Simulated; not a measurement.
# Ni2In4S8, a composed functional: a self-consistent calculation at fixed positions

Program: an electronic-structure code (development build), plane waves with its own PAW datasets. The cell is a known structure type with other elements put in, at an estimated volume. It was generated, and needn't be a real material.

## Input

Lengths are in Å, energies in eV and positions fractional. Keys for the starting density, mixing and convergence are left out.

```yaml
crystal:
  lattice:
    - [0.0, 5.31848, 5.31848]
    - [5.31848, 0.0, 5.31848]
    - [5.31848, 5.31848, 0.0]
  atoms:
    - { symbol: Ni, position: [0.0, 0.0, 0.0] }
    - { symbol: Ni, position: [0.25, 0.25, 0.25] }
    - { symbol: In, position: [0.625, 0.625, 0.625] }
    - { symbol: In, position: [0.125, 0.625, 0.625] }
    - { symbol: In, position: [0.625, 0.625, 0.125] }
    - { symbol: In, position: [0.625, 0.125, 0.625] }
    - { symbol: S, position: [0.384, 0.384, 0.384] }
    - { symbol: S, position: [0.402, 0.866, 0.866] }
    - { symbol: S, position: [0.384, 0.384, 0.848] }
    - { symbol: S, position: [0.866, 0.402, 0.866] }
    - { symbol: S, position: [0.848, 0.384, 0.384] }
    - { symbol: S, position: [0.866, 0.866, 0.866] }
    - { symbol: S, position: [0.384, 0.848, 0.384] }
    - { symbol: S, position: [0.866, 0.866, 0.402] }
kpoints:
  mp_grid: { grid: [3, 3, 3], shift: [0.0, 0.0, 0.0] }
magnetization:
  spin_polarized: false
scf:
  occupations: { method: fermi_dirac, width: 0.0485 }
  lower_state_search: "off"
hamiltonian:
  pseudopotentials: { kind: paw }
  xc: { exchange: r2scan, correlation: pbe }
basis:
  ecutwfc: 500
```

## Result

- Free energy: -41389.4135 eV per cell, -2956.3867 eV per atom (its zero depends on the PAW datasets)
- Energy extrapolated to zero smearing: -41389.3500 eV per cell
- Valence electrons: 136
- k-points at the start of the run: 4
- Spin: not polarised

Electrons near each atom are the smooth valence density's integral over a sphere (radii in Å: Ni 1.38, In 1.40, S 1.32). The spheres may overlap, only waves up to 11 Å⁻¹ are summed, and the values aren't ionic charges.

| Atom | Electrons |
|---|---|
| Ni 1 | 17.11 |
| Ni 2 | 17.11 |
| In 3 | 11.45 |
| In 4 | 11.45 |
| In 5 | 11.45 |
| In 6 | 11.45 |
| S 7 | 5.40 |
| S 8 | 5.40 |
| S 9 | 5.40 |
| S 10 | 5.40 |
| S 11 | 5.40 |
| S 12 | 5.40 |
| S 13 | 5.40 |
| S 14 | 5.40 |

Long-wave Fourier components of the smooth valence density, as its integral over the cell times exp(-iG·r), in electrons:

| h k l | d, Å | Re | Im |
|---|---|---|---|
| 1 1 1 | 6.141 | -1.37 | -1.37 |
| 0 0 1 | 6.141 | -1.37 | 1.37 |
| 0 1 0 | 6.141 | -1.37 | 1.37 |
| 1 0 0 | 6.141 | -1.37 | 1.37 |
| 1 2 1 | 3.761 | 29.9 | 0.00 |
| 2 1 1 | 3.761 | 29.9 | 0.00 |
| 0 1 -1 | 3.761 | 29.9 | 0.00 |
| 1 0 -1 | 3.761 | 29.9 | 0.00 |
| 1 1 2 | 3.761 | 29.9 | 0.00 |
| 1 -1 0 | 3.761 | 29.9 | 0.00 |
| 0 1 2 | 3.207 | 24.7 | 24.7 |
| 0 2 1 | 3.207 | 24.7 | 24.7 |
| 1 0 2 | 3.207 | 24.7 | 24.7 |
| 1 2 2 | 3.207 | 24.7 | -24.7 |

This state isn't known to be the ground state.
